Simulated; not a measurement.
# Pd4In4Eu4, revPBE: a self-consistent calculation at fixed positions

Program: an electronic-structure code (development build), plane waves with its own PAW datasets. The cell matches entry 1524227 of the Crystallography Open Database, at 1.048 times its volume per atom.

## Input

Lengths are in Å, energies in eV and positions fractional. Keys for the starting density, mixing and convergence are left out.

```yaml
crystal:
  lattice:
    - [7.59275495, 0.0, 0.0]
    - [0.0, 4.53492883, 0.0]
    - [0.0, 0.0, 8.66451792]
  atoms:
    - { symbol: Pd, position: [0.1417, 0.25, 0.0623] }
    - { symbol: Pd, position: [0.3583, 0.75, 0.5623] }
    - { symbol: Pd, position: [0.6417, 0.25, 0.4377] }
    - { symbol: Pd, position: [0.8583, 0.75, 0.9377] }
    - { symbol: In, position: [0.2717, 0.25, 0.3741] }
    - { symbol: In, position: [0.2283, 0.75, 0.8741] }
    - { symbol: In, position: [0.7717, 0.25, 0.1259] }
    - { symbol: In, position: [0.7283, 0.75, 0.6259] }
    - { symbol: Eu, position: [0.0348, 0.25, 0.6771] }
    - { symbol: Eu, position: [0.4652, 0.75, 0.1771] }
    - { symbol: Eu, position: [0.5348, 0.25, 0.8229] }
    - { symbol: Eu, position: [0.9652, 0.75, 0.3229] }
kpoints:
  mp_grid: { grid: [3, 4, 2], shift: [0.0, 0.5, 0.0] }
magnetization:
  spin_polarized: false
scf:
  occupations: { method: fermi_dirac, width: 0.0171 }
  lower_state_search: "off"
hamiltonian:
  pseudopotentials: { kind: paw }
  xc: revpbe
basis:
  ecutwfc: 420
```

## Result

- Free energy: -85403.6987 eV per cell, -7116.9749 eV per atom (its zero depends on the PAW datasets)
- Energy extrapolated to zero smearing: -85403.6605 eV per cell
- Valence electrons: 192
- k-points at the start of the run: 8
- Spin: not polarised

Electrons near each atom are the smooth valence density's integral over a sphere (radii in Å: Pd 1.40, In 1.40, Eu 1.40). The spheres may overlap, only waves up to 11 Å⁻¹ are summed, and the values aren't ionic charges.

| Atom | Electrons |
|---|---|
| Pd 1 | 17.15 |
| Pd 2 | 17.15 |
| Pd 3 | 17.15 |
| Pd 4 | 17.15 |
| In 5 | 11.57 |
| In 6 | 11.57 |
| In 7 | 11.57 |
| In 8 | 11.57 |
| Eu 9 | 14.71 |
| Eu 10 | 14.71 |
| Eu 11 | 14.71 |
| Eu 12 | 14.71 |

Long-wave Fourier components of the smooth valence density, as its integral over the cell times exp(-iG·r), in electrons:

| h k l | d, Å | Re | Im |
|---|---|---|---|
| 1 0 1 | 5.710 | 16.9 | 0.00 |
| 1 0 -1 | 5.710 | 16.9 | 0.00 |
| 0 0 2 | 4.332 | 10.5 | 0.00 |
| 0 1 1 | 4.018 | -5.44 | 0.00 |
| 0 1 -1 | 4.018 | 5.44 | 0.00 |
| 2 0 0 | 3.796 | -4.64 | 0.00 |
| 1 0 2 | 3.763 | -2.01 | 0.00 |
| 1 0 -2 | 3.763 | 2.01 | 0.00 |
| 1 1 1 | 3.551 | -9.53 | 0.00 |
| 1 1 -1 | 3.551 | -9.53 | 0.00 |
| 1 -1 1 | 3.551 | 9.53 | 0.00 |
| 1 -1 -1 | 3.551 | 9.53 | 0.00 |
| 2 0 1 | 3.477 | 3.61 | 0.00 |
| 2 0 -1 | 3.477 | -3.61 | 0.00 |

A later search on this cell and these settings reached a state 14 meV per atom lower, so the state above isn't the ground state.
